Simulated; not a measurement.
# Cu2ErSn, PBE: a self-consistent calculation at fixed positions

Program: an electronic-structure code (development build), plane waves with its own PAW datasets. The cell is a known structure type with other elements put in, then strained and with its atoms displaced. It was generated, and needn't be a real material.

## Input

Lengths are in Å, energies in eV and positions fractional. Keys for the starting density, mixing and convergence are left out.

```yaml
crystal:
  lattice:
    - [0.004664, 3.344179, 3.321896]
    - [3.346444, 0.003376, 3.323184]
    - [3.348594, 3.347616, 0.001227]
  atoms:
    - { symbol: Cu, position: [0.248461, 0.260485, 0.245502] }
    - { symbol: Cu, position: [0.746525, 0.738485, 0.757951] }
    - { symbol: Er, position: [0.973771, 0.001515, 0.004702] }
    - { symbol: Sn, position: [0.493169, 0.476516, 0.510341] }
kpoints:
  mp_grid: { grid: [5, 5, 5], shift: [0.0, 0.0, 0.5] }
magnetization:
  spin_polarized: false
scf:
  occupations: { method: fermi_dirac }
  lower_state_search: "off"
hamiltonian:
  pseudopotentials: { kind: paw }
  xc: pbe
basis:
  ecutwfc: 420
```

## Result

- Free energy: -31361.9329 eV per cell, -7840.4832 eV per atom (its zero depends on the PAW datasets)
- Energy extrapolated to zero smearing: -31361.6468 eV per cell
- Valence electrons: 74
- k-points at the start of the run: 63
- Spin: not polarised

Electrons near each atom are the smooth valence density's integral over a sphere (radii in Å: Cu 1.40, Er 1.40, Sn 1.40). The spheres may overlap, only waves up to 11 Å⁻¹ are summed, and the values aren't ionic charges.

| Atom | Electrons |
|---|---|
| Cu 1 | 18.48 |
| Cu 2 | 18.48 |
| Er 3 | 20.10 |
| Sn 4 | 12.29 |

Long-wave Fourier components of the smooth valence density, as its integral over the cell times exp(-iG·r), in electrons:

| h k l | d, Å | Re | Im |
|---|---|---|---|
| 1 1 1 | 3.857 | 7.98 | 0.88 |
| 0 0 1 | 3.855 | 8.15 | 0.13 |
| 0 1 0 | 3.852 | 4.77 | -1.62 |
| 1 0 0 | 3.850 | 6.46 | 2.33 |
| 0 1 1 | 3.345 | -6.10 | 0.36 |
| 1 0 1 | 3.344 | -6.21 | 1.76 |
| 1 1 0 | 3.322 | -6.36 | 3.51 |
| 1 1 2 | 2.368 | 44.1 | 1.48 |
| 1 -1 0 | 2.363 | 43.8 | 1.75 |
| 1 2 1 | 2.358 | 43.5 | 3.40 |
| 0 1 -1 | 2.357 | 43.7 | 1.94 |
| 2 1 1 | 2.357 | 43.4 | 5.12 |
| 1 0 -1 | 2.356 | 43.7 | 3.69 |
| 1 2 2 | 2.017 | 3.69 | -0.19 |

This state isn't known to be the ground state.
